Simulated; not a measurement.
# Cs4Mo2Cl12, a composed functional: a self-consistent calculation at fixed positions

Program: an electronic-structure code (development build), plane waves with its own PAW datasets. The cell is disordered. It was generated, and needn't be a real material.

## Input

Lengths are in Å, energies in eV and positions fractional. Keys for the starting density, mixing and convergence are left out.

```yaml
crystal:
  lattice:
    - [7.986018, -0.340227, 0.349017]
    - [-1.122429, 7.086455, 0.118466]
    - [0.69412, 1.645881, 9.733928]
  atoms:
    - { symbol: Cs, position: [0.285021, 0.088526, 0.290124] }
    - { symbol: Cs, position: [0.773747, 0.496693, 0.261282] }
    - { symbol: Cs, position: [0.599695, 0.8224, 0.549167] }
    - { symbol: Cs, position: [0.505952, 0.813043, 0.984103] }
    - { symbol: Mo, position: [0.512035, 0.238222, 0.703605] }
    - { symbol: Mo, position: [0.259672, 0.337847, 0.933128] }
    - { symbol: Cl, position: [0.321932, 0.415719, 0.514652] }
    - { symbol: Cl, position: [0.900609, 0.262815, 0.011503] }
    - { symbol: Cl, position: [0.59353, 0.282669, 0.015604] }
    - { symbol: Cl, position: [0.947875, 0.191802, 0.470719] }
    - { symbol: Cl, position: [0.082864, 0.629853, 0.980962] }
    - { symbol: Cl, position: [0.718614, 0.532677, 0.809086] }
    - { symbol: Cl, position: [0.040292, 0.515516, 0.527457] }
    - { symbol: Cl, position: [0.092251, 0.112674, 0.675643] }
    - { symbol: Cl, position: [0.850588, 0.256709, 0.767958] }
    - { symbol: Cl, position: [0.03216, 0.663238, 0.736212] }
    - { symbol: Cl, position: [0.203471, 0.5427, 0.284995] }
    - { symbol: Cl, position: [0.998943, 0.955601, 0.075525] }
kpoints:
  mp_grid: { grid: [3, 3, 2], shift: [0.5, 0.5, 0.0] }
magnetization:
  spin_polarized: false
scf:
  occupations: { method: fermi_dirac, width: 0.0743 }
  lower_state_search: "off"
hamiltonian:
  pseudopotentials: { kind: paw }
  xc: { exchange: rpw86, correlation: pbe }
basis:
  ecutwfc: 420
```

## Result

- Free energy: -46033.6004 eV per cell, -2557.4222 eV per atom (its zero depends on the PAW datasets)
- Energy extrapolated to zero smearing: -46033.4120 eV per cell
- Valence electrons: 148
- k-points at the start of the run: 10
- Spin: not polarised

Electrons near each atom are the smooth valence density's integral over a sphere (radii in Å: Cs 1.40, Mo 1.40, Cl 1.28). The spheres may overlap, only waves up to 11 Å⁻¹ are summed, and the values aren't ionic charges.

| Atom | Electrons |
|---|---|
| Cs 1 | 6.67 |
| Cs 2 | 6.67 |
| Cs 3 | 6.66 |
| Cs 4 | 6.67 |
| Mo 5 | 12.07 |
| Mo 6 | 12.01 |
| Cl 7 | 6.18 |
| Cl 8 | 6.22 |
| Cl 9 | 6.24 |
| Cl 10 | 6.22 |
| Cl 11 | 6.14 |
| Cl 12 | 6.23 |
| Cl 13 | 6.14 |
| Cl 14 | 6.10 |
| Cl 15 | 6.18 |
| Cl 16 | 6.09 |
| Cl 17 | 6.18 |
| Cl 18 | 6.13 |

Long-wave Fourier components of the smooth valence density, as the integral over the cell of the density times exp(-iG·r), in electrons:

| h k l | d, Å | Re | Im |
|---|---|---|---|
| 0 0 1 | 9.651 | 10.1 | 21.3 |
| 1 0 0 | 7.761 | 10.1 | -7.71 |
| 0 1 0 | 6.899 | -20.8 | -30.0 |
| 1 0 1 | 6.525 | -6.87 | -4.01 |
| 0 1 1 | 6.216 | 11.2 | -4.92 |
| 1 -1 0 | 5.832 | -1.87 | -1.10 |
| 1 0 -1 | 5.663 | 6.55 | 5.70 |
| 0 1 -1 | 5.156 | -13.1 | 1.32 |
| 1 -1 -1 | 5.122 | -5.56 | -6.37 |
| 1 -1 1 | 4.870 | 3.75 | -5.85 |
| 0 0 2 | 4.826 | 9.41 | -0.61 |
| 1 1 0 | 4.672 | -7.62 | 5.60 |
| 1 1 1 | 4.621 | -1.99 | 0.77 |
| 1 0 2 | 4.392 | 9.57 | -6.66 |

This state isn't known to be the ground state.
